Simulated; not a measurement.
# Ru2PrGe2, PBE +U: a self-consistent calculation at fixed positions

Program: an electronic-structure code (development build), plane waves with its own PAW datasets. The cell is strained, with displaced atoms. It was generated, and needn't be a real material.

## Input

Lengths are in Å, energies in eV and positions fractional. Keys for the starting density, mixing and convergence are left out.

```yaml
crystal:
  lattice:
    - [-0.007198, 4.205274, -0.000971]
    - [4.282105, -0.007198, -0.012584]
    - [2.152245, 2.100179, -4.996572]
  atoms:
    - { symbol: Ru, position: [0.783441, 0.248815, 0.48283] }
    - { symbol: Ru, position: [0.24552, 0.735819, 0.505212] }
    - { symbol: Pr, position: [0.980241, 0.982948, 0.048192] }
    - { symbol: Ge, position: [0.384413, 0.358264, 0.300711] }
    - { symbol: Ge, position: [0.654999, 0.693781, 0.723759] }
kpoints:
  mp_grid: { grid: [5, 5, 4], shift: [0.5, 0.5, 0.5] }
magnetization:
  spin_polarized: true
scf:
  occupations: { method: fermi_dirac, width: 0.0868 }
hamiltonian:
  pseudopotentials: { kind: paw }
  xc: pbe
  hubbard:
    projectors: all-electron-ortho-atomic
    sites: [{ species: Pr, l: f, u: 3.05, j: 0.41 }]
basis:
  ecutwfc: 420
```

## Result

- Free energy: -27283.6215 eV per cell, -5456.7243 eV per atom (its zero depends on the PAW datasets)
- Energy extrapolated to zero smearing: -27283.5934 eV per cell
- Valence electrons: 73
- k-points at the start of the run: 50
- Spin: collinear
- Total spin moment of the cell: about 2.1 μB

Electrons near each atom are the smooth valence density's integral over a sphere (radii in Å: Ru 1.40, Pr 1.40, Ge 1.40). The spheres may overlap, only waves up to 11 Å⁻¹ are summed, and the values aren't ionic charges. The spin moments are the program's own, from other spheres that don't overlap.

| Atom | Electrons | Spin moment, μB |
|---|---|---|
| Ru 1 | 15.63 | -0.02 |
| Ru 2 | 15.50 | -0.02 |
| Pr 3 | 10.41 | 2.03 |
| Ge 4 | 13.78 | 0.00 |
| Ge 5 | 13.58 | 0.00 |

Eigenvalues of the Hubbard occupation matrices (spin up; spin down):

- Pr 3 4f: 0.01 0.01 0.01 0.03 0.06 0.99 0.99; 0.01 0.01 0.01 0.01 0.01 0.01 0.02

Long-wave Fourier components of the smooth valence density, as its integral over the cell times exp(-iG·r), in electrons:

| h k l | d, Å | Re | Im |
|---|---|---|---|
| 0 0 1 | 4.990 | -23.3 | -3.34 |
| 0 1 1 | 3.943 | -8.77 | 2.26 |
| 0 1 0 | 3.927 | -4.12 | 2.55 |
| 1 0 1 | 3.876 | -5.99 | 1.21 |
| 1 0 0 | 3.875 | -4.07 | 2.49 |
| 1 -1 0 | 3.005 | 5.35 | 3.58 |
| 1 1 1 | 2.995 | 4.24 | -7.24 |
| 0 1 2 | 2.635 | 20.0 | -6.63 |
| 0 1 -1 | 2.619 | 23.0 | 0.34 |
| 1 0 2 | 2.610 | 19.6 | -6.60 |
| 1 0 -1 | 2.608 | 16.7 | 1.50 |
| 1 -1 -1 | 2.579 | 19.6 | -1.62 |
| 1 1 2 | 2.573 | 18.2 | 0.14 |
| 1 -1 1 | 2.570 | 13.0 | -2.62 |

This state isn't known to be the ground state. An open f shell has many self-consistent states, and a run often ends in a higher one.
